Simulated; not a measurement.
# Sn2O12Sb2Ba4, PBEsol: a self-consistent calculation at fixed positions

Program: an electronic-structure code (development build), plane waves with its own PAW datasets. The cell is disordered. It was generated, and needn't be a real material.

## Input

Lengths are in Å, energies in eV and positions fractional. Keys for the starting density, mixing and convergence are left out.

```yaml
crystal:
  lattice:
    - [7.562317, 1.512704, 0.469132]
    - [-0.060736, 6.217876, -0.130965]
    - [-0.840561, 1.482186, 6.525553]
  atoms:
    - { symbol: Sn, position: [0.163731, 0.175902, 0.122131] }
    - { symbol: Sn, position: [0.293436, 0.760053, 0.583206] }
    - { symbol: O, position: [0.054199, 0.608466, 0.560309] }
    - { symbol: O, position: [0.601595, 0.525735, 0.220497] }
    - { symbol: O, position: [0.026973, 0.408117, 0.328923] }
    - { symbol: O, position: [0.571876, 0.589415, 0.63387] }
    - { symbol: O, position: [0.537192, 0.825582, 0.741921] }
    - { symbol: O, position: [0.981375, 0.319344, 0.580444] }
    - { symbol: O, position: [0.068414, 0.968882, 0.386409] }
    - { symbol: O, position: [0.477222, 0.863677, 0.982225] }
    - { symbol: O, position: [0.389872, 0.889694, 0.280184] }
    - { symbol: O, position: [0.228015, 0.434121, 0.7174] }
    - { symbol: O, position: [0.746801, 0.957453, 0.246482] }
    - { symbol: O, position: [0.817416, 0.314517, 0.292574] }
    - { symbol: Sb, position: [0.876794, 0.479764, 0.985657] }
    - { symbol: Sb, position: [0.787621, 0.613163, 0.425783] }
    - { symbol: Ba, position: [0.856433, 0.944475, 0.695044] }
    - { symbol: Ba, position: [0.19827, 0.678947, 0.083503] }
    - { symbol: Ba, position: [0.547385, 0.270373, 0.960761] }
    - { symbol: Ba, position: [0.42051, 0.216517, 0.46937] }
kpoints:
  mp_grid: { grid: [3, 3, 3], shift: [0.0, 0.5, 0.5] }
magnetization:
  spin_polarized: false
scf:
  occupations: { method: fermi_dirac }
  lower_state_search: "off"
hamiltonian:
  pseudopotentials: { kind: paw }
  xc: pbesol
basis:
  ecutwfc: 420
```

## Result

- Free energy: -54874.9901 eV per cell, -2743.7495 eV per atom (its zero depends on the PAW datasets)
- Energy extrapolated to zero smearing: -54874.8282 eV per cell
- Valence electrons: 170
- k-points at the start of the run: 14
- Spin: not polarised

Electrons near each atom are the smooth valence density's integral over a sphere (radii in Å: Sn 1.40, O 0.95, Sb 1.40, Ba 1.40). The spheres may overlap, only waves up to 11 Å⁻¹ are summed, and the values aren't ionic charges.

| Atom | Electrons |
|---|---|
| Sn 1 | 12.41 |
| Sn 2 | 12.41 |
| O 3 | 5.51 |
| O 4 | 5.47 |
| O 5 | 5.54 |
| O 6 | 5.58 |
| O 7 | 5.48 |
| O 8 | 5.46 |
| O 9 | 5.53 |
| O 10 | 5.38 |
| O 11 | 5.53 |
| O 12 | 5.51 |
| O 13 | 5.45 |
| O 14 | 5.48 |
| Sb 15 | 13.21 |
| Sb 16 | 13.21 |
| Ba 17 | 7.46 |
| Ba 18 | 7.51 |
| Ba 19 | 7.47 |
| Ba 20 | 7.45 |

Long-wave Fourier components of the smooth valence density, as its integral over the cell times exp(-iG·r), in electrons:

| h k l | d, Å | Re | Im |
|---|---|---|---|
| 1 0 0 | 7.580 | 8.12 | 0.28 |
| 0 0 1 | 6.596 | -14.4 | -13.5 |
| 0 1 0 | 5.979 | -19.2 | 9.89 |
| 1 1 0 | 5.208 | -13.3 | -28.5 |
| 1 0 -1 | 5.129 | -10.2 | 9.65 |
| 0 1 1 | 4.974 | -9.73 | -19.5 |
| 1 0 1 | 4.835 | -0.81 | -8.90 |
| 1 1 1 | 4.398 | -20.2 | 0.81 |
| 1 -1 0 | 4.308 | -13.8 | -0.99 |
| 0 1 -1 | 4.032 | 14.9 | -10.5 |
| 1 -1 -1 | 3.954 | 9.33 | 3.46 |
| 1 1 -1 | 3.834 | 9.76 | -5.29 |
| 2 0 0 | 3.790 | -1.88 | 4.96 |
| 2 1 0 | 3.523 | -3.72 | -9.40 |

This state isn't known to be the ground state.
